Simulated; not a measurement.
# Ga4ErV2, PBE: a self-consistent calculation at fixed positions

Program: an electronic-structure code (development build), plane waves with its own PAW datasets. The cell is strained, with displaced atoms. It was generated, and needn't be a real material.

## Input

Lengths are in Å, energies in eV and positions fractional. Keys for the starting density, mixing and convergence are left out.

```yaml
crystal:
  lattice:
    - [0.01376, 0.007677, 5.261632]
    - [3.326429, -3.291741, 2.63464]
    - [3.312698, 3.29177, -2.617339]
  atoms:
    - { symbol: Ga, position: [0.289353, 0.998527, 0.621691] }
    - { symbol: Ga, position: [0.293792, 0.411518, 0.994667] }
    - { symbol: Ga, position: [0.702182, 0.975674, 0.357923] }
    - { symbol: Ga, position: [0.674811, 0.592484, 0.971257] }
    - { symbol: Er, position: [0.001595, 0.022662, 0.993576] }
    - { symbol: V, position: [0.728199, 0.515717, 0.508286] }
    - { symbol: V, position: [0.230128, 0.514235, 0.511714] }
kpoints:
  mp_grid: { grid: [5, 4, 4], shift: [0.5, 0.0, 0.0] }
magnetization:
  spin_polarized: false
scf:
  occupations: { method: fermi_dirac }
  lower_state_search: "off"
hamiltonian:
  pseudopotentials: { kind: paw }
  xc: pbe
basis:
  ecutwfc: 420
```

## Result

- Free energy: -33045.0479 eV per cell, -4720.7211 eV per atom (its zero depends on the PAW datasets)
- Energy extrapolated to zero smearing: -33044.7088 eV per cell
- Valence electrons: 100
- k-points at the start of the run: 42
- Spin: not polarised

Electrons near each atom are the smooth valence density's integral over a sphere (radii in Å: Ga 1.40, Er 1.40, V 1.40). The spheres may overlap, only waves up to 11 Å⁻¹ are summed, and the values aren't ionic charges.

| Atom | Electrons |
|---|---|
| Ga 1 | 12.28 |
| Ga 2 | 12.30 |
| Ga 3 | 12.24 |
| Ga 4 | 12.43 |
| Er 5 | 20.13 |
| V 6 | 12.17 |
| V 7 | 12.22 |

Long-wave Fourier components of the smooth valence density, as its integral over the cell times exp(-iG·r), in electrons:

| h k l | d, Å | Re | Im |
|---|---|---|---|
| 0 1 0 | 4.678 | -0.02 | 1.46 |
| 0 0 1 | 4.678 | 3.75 | 3.49 |
| 1 1 0 | 4.134 | 5.98 | -3.75 |
| 1 0 0 | 4.118 | 3.83 | -1.10 |
| 1 0 -1 | 4.113 | -0.15 | -0.42 |
| 1 1 -1 | 4.106 | 1.80 | -3.60 |
| 0 1 1 | 3.320 | 4.45 | -7.77 |
| 0 1 -1 | 3.296 | 3.84 | -1.78 |
| 2 1 -1 | 2.631 | 31.7 | -3.64 |
| 1 1 1 | 2.590 | 26.0 | 0.78 |
| 1 2 0 | 2.587 | 17.3 | -4.22 |
| 1 0 1 | 2.580 | 21.0 | 0.29 |
| 1 -1 -1 | 2.579 | 15.9 | 2.38 |
| 1 0 -2 | 2.576 | 25.7 | -2.36 |

This state isn't known to be the ground state.
